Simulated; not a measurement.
# Li4S2F8, PBE: a self-consistent calculation at fixed positions

Program: an electronic-structure code (development build), plane waves with its own PAW datasets. The cell is a known structure type with other elements put in, at an estimated volume. It was generated, and needn't be a real material.

## Input

Lengths are in Å, energies in eV and positions fractional. Keys for the starting density, mixing and convergence are left out.

```yaml
crystal:
  lattice:
    - [2.782791, 4.129675, 0.0]
    - [2.782791, -4.129675, 0.0]
    - [0.0, 0.0, -6.277784]
  atoms:
    - { symbol: Li, position: [0.5, 0.5, 0.0] }
    - { symbol: Li, position: [0.5, 0.5, 0.5] }
    - { symbol: Li, position: [0.195, 0.805, 0.75] }
    - { symbol: Li, position: [0.805, 0.195, 0.25] }
    - { symbol: S, position: [0.857, 0.143, 0.75] }
    - { symbol: S, position: [0.143, 0.857, 0.25] }
    - { symbol: F, position: [0.246, 0.754, 0.4425] }
    - { symbol: F, position: [0.754, 0.246, 0.9425] }
    - { symbol: F, position: [0.754, 0.246, 0.5575] }
    - { symbol: F, position: [0.246, 0.754, 0.0575] }
    - { symbol: F, position: [0.7354, 0.8134, 0.75] }
    - { symbol: F, position: [0.2646, 0.1866, 0.25] }
    - { symbol: F, position: [0.8134, 0.7354, 0.25] }
    - { symbol: F, position: [0.1866, 0.2646, 0.75] }
kpoints:
  mp_grid: { grid: [4, 4, 3], shift: [0.5, 0.5, 0.0] }
magnetization:
  spin_polarized: false
scf:
  occupations: { method: fermi_dirac }
  lower_state_search: "off"
hamiltonian:
  pseudopotentials: { kind: paw }
  xc: pbe
basis:
  ecutwfc: 420
```

## Result

- Free energy: -9061.6673 eV per cell, -647.2620 eV per atom (its zero depends on the PAW datasets)
- Energy extrapolated to zero smearing: -9061.5227 eV per cell
- Valence electrons: 80
- k-points at the start of the run: 12
- Spin: not polarised

Electrons near each atom are the smooth valence density's integral over a sphere (radii in Å: Li 1.40, S 1.32, F 0.96). The spheres may overlap, only waves up to 11 Å⁻¹ are summed, and the values aren't ionic charges.

| Atom | Electrons |
|---|---|
| Li 1 | 2.86 |
| Li 2 | 2.86 |
| Li 3 | 3.03 |
| Li 4 | 3.03 |
| S 5 | 10.52 |
| S 6 | 10.52 |
| F 7 | 6.98 |
| F 8 | 6.98 |
| F 9 | 6.98 |
| F 10 | 6.98 |
| F 11 | 6.94 |
| F 12 | 6.94 |
| F 13 | 6.94 |
| F 14 | 6.94 |

Long-wave Fourier components of the smooth valence density, as its integral over the cell times exp(-iG·r), in electrons:

| h k l | d, Å | Re | Im |
|---|---|---|---|
| 0 1 0 | 4.615 | 6.31 | 0.00 |
| 1 0 0 | 4.615 | 6.31 | 0.00 |
| 1 -1 0 | 4.130 | -3.44 | 0.00 |
| 0 1 1 | 3.719 | 10.4 | 0.00 |
| 0 1 -1 | 3.719 | -10.4 | 0.00 |
| 1 0 1 | 3.719 | -10.4 | 0.00 |
| 1 0 -1 | 3.719 | 10.4 | 0.00 |
| 1 -1 1 | 3.450 | -14.4 | 0.00 |
| 1 -1 -1 | 3.450 | 14.4 | 0.00 |
| 0 0 2 | 3.139 | -10.9 | 0.00 |
| 1 1 0 | 2.783 | 12.2 | 0.00 |
| 0 1 2 | 2.595 | -9.27 | 0.00 |
| 0 1 -2 | 2.595 | -9.27 | 0.00 |
| 1 0 2 | 2.595 | -9.27 | 0.00 |

This state isn't known to be the ground state.
